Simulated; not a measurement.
# N8, r2SCAN: a self-consistent calculation at fixed positions

Program: an electronic-structure code (development build), plane waves with its own PAW datasets. The cell is strained, with displaced atoms. It was generated, and needn't be a real material.

## Input

Lengths are in Å, energies in eV and positions fractional. Keys for the starting density, mixing and convergence are left out.

```yaml
crystal:
  lattice:
    - [5.74057998, -0.00681441, 0.08422985]
    - [-0.00681441, 5.73792738, 0.01661218]
    - [0.08422985, 0.01661218, 5.74990173]
  atoms:
    - { symbol: "N", position: [0.04021654, 0.05394613, 0.05203547] }
    - { symbol: "N", position: [0.45729494, 0.92528874, 0.55254822] }
    - { symbol: "N", position: [0.56578964, 0.449471, 0.94708383] }
    - { symbol: "N", position: [0.93413434, 0.57173997, 0.45103254] }
    - { symbol: "N", position: [0.94758715, 0.93773546, 0.94177944] }
    - { symbol: "N", position: [0.55714547, 0.04286377, 0.46478429] }
    - { symbol: "N", position: [0.44190763, 0.56090225, 0.04098408] }
    - { symbol: "N", position: [0.05120707, 0.44678083, 0.54313338] }
kpoints:
  mp_grid: { grid: [3, 3, 3], shift: [0.5, 0.5, 0.5] }
magnetization:
  spin_polarized: false
scf:
  occupations: { method: methfessel_paxton, width: 0.1574 }
  lower_state_search: "off"
hamiltonian:
  pseudopotentials: { kind: paw }
  xc: r2scan
basis:
  ecutwfc: 500
```

## Result

- Free energy: -3077.8449 eV per cell, -384.7306 eV per atom (its zero depends on the PAW datasets)
- Energy extrapolated to zero smearing: -3077.8449 eV per cell
- Valence electrons: 40
- k-points at the start of the run: 14
- Spin: not polarised

Electrons near each atom are the smooth valence density's integral over a sphere (radii in Å: N 1.02). The spheres may overlap, only waves up to 11 Å⁻¹ are summed, and the values aren't ionic charges.

| Atom | Electrons |
|---|---|
| N 1 | 5.63 |
| N 2 | 5.91 |
| N 3 | 5.57 |
| N 4 | 5.44 |
| N 5 | 5.63 |
| N 6 | 5.90 |
| N 7 | 5.57 |
| N 8 | 5.43 |

Long-wave Fourier components of the smooth valence density, as its integral over the cell times exp(-iG·r), in electrons:

| h k l | d, Å | Re | Im |
|---|---|---|---|
| 0 0 1 | 5.748 | -0.23 | 0.78 |
| 1 0 0 | 5.739 | 0.12 | 1.28 |
| 0 1 0 | 5.738 | 0.02 | 1.77 |
| 1 0 1 | 4.122 | 0.14 | -0.93 |
| 0 1 1 | 4.073 | -0.42 | -0.43 |
| 1 -1 0 | 4.063 | 0.18 | 0.71 |
| 1 1 0 | 4.053 | 0.14 | -0.28 |
| 0 1 -1 | 4.049 | -0.09 | -0.80 |
| 1 0 -1 | 4.003 | 0.53 | 0.35 |
| 1 1 1 | 3.352 | 23.7 | 0.21 |
| 1 -1 1 | 3.344 | 22.9 | -0.42 |
| 1 -1 -1 | 3.292 | 22.7 | -0.24 |
| 1 1 -1 | 3.274 | 23.5 | -0.10 |
| 0 0 2 | 2.874 | 20.3 | 0.18 |

This state isn't known to be the ground state.
